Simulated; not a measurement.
# Se4Nb2Na2, PBE: a self-consistent calculation at fixed positions

Program: an electronic-structure code (development build), plane waves with its own PAW datasets. The cell is strained, with displaced atoms. It was generated, and needn't be a real material.

## Input

Lengths are in Å, energies in eV and positions fractional. Keys for the starting density, mixing and convergence are left out.

```yaml
crystal:
  lattice:
    - [1.800945, 3.156861, 0.044981]
    - [-1.772874, 3.140654, 0.007764]
    - [0.164521, 0.134617, 15.019575]
  atoms:
    - { symbol: Se, position: [0.314509, 0.357201, 0.1423] }
    - { symbol: Se, position: [0.660676, 0.693513, 0.649653] }
    - { symbol: Se, position: [0.314663, 0.363767, 0.348343] }
    - { symbol: Se, position: [0.626298, 0.70867, 0.860075] }
    - { symbol: Nb, position: [0.003538, 0.006435, 0.249221] }
    - { symbol: Nb, position: [0.024075, 0.993409, 0.745099] }
    - { symbol: Na, position: [0.981904, 0.033725, 0.999684] }
    - { symbol: Na, position: [0.035106, 0.957013, 0.497926] }
kpoints:
  mp_grid: { grid: [6, 6, 2], shift: [0.5, 0.5, 0.5] }
magnetization:
  spin_polarized: true
  magnetic_field: 2.65
scf:
  occupations: { method: gaussian, width: 0.0318 }
hamiltonian:
  pseudopotentials: { kind: paw }
  xc: pbe
basis:
  ecutwfc: 420
```

## Result

- Free energy: -33961.1639 eV per cell, -4245.1455 eV per atom (its zero depends on the PAW datasets)
- Energy extrapolated to zero smearing: -33961.1639 eV per cell
- Valence electrons: 108
- k-points at the start of the run: 36
- Spin: collinear, with every site's spin moment under 0.01 μB

Electrons near each atom are the smooth valence density's integral over a sphere (radii in Å: Se 1.40, Nb 1.40, Na 1.40). The spheres may overlap, only waves up to 11 Å⁻¹ are summed, and the values aren't ionic charges.

| Atom | Electrons |
|---|---|
| Se 1 | 15.23 |
| Se 2 | 15.36 |
| Se 3 | 15.31 |
| Se 4 | 15.16 |
| Nb 5 | 11.44 |
| Nb 6 | 11.41 |
| Na 7 | 8.29 |
| Na 8 | 8.26 |

Long-wave Fourier components of the smooth valence density, as its integral over the cell times exp(-iG·r), in electrons:

| h k l | d, Å | Re | Im |
|---|---|---|---|
| 0 0 1 | 15.015 | 1.18 | -0.37 |
| 0 0 2 | 7.508 | -21.8 | -0.59 |
| 0 0 3 | 5.005 | 2.67 | 0.83 |
| 0 0 4 | 3.754 | -11.6 | 1.80 |
| 1 1 0 | 3.148 | 4.98 | -0.11 |
| 1 0 0 | 3.119 | 4.73 | -5.06 |
| 0 1 0 | 3.096 | 6.13 | 4.48 |
| 1 1 1 | 3.092 | 30.3 | -3.44 |
| 1 1 -1 | 3.071 | -30.8 | 0.36 |
| 1 0 1 | 3.071 | -30.7 | -2.66 |
| 0 1 -1 | 3.038 | 30.7 | -8.98 |
| 1 0 -1 | 3.038 | 27.0 | 5.20 |
| 0 1 1 | 3.026 | -30.2 | 2.78 |
| 0 0 5 | 3.003 | -7.31 | -0.24 |

This state isn't known to be the ground state.
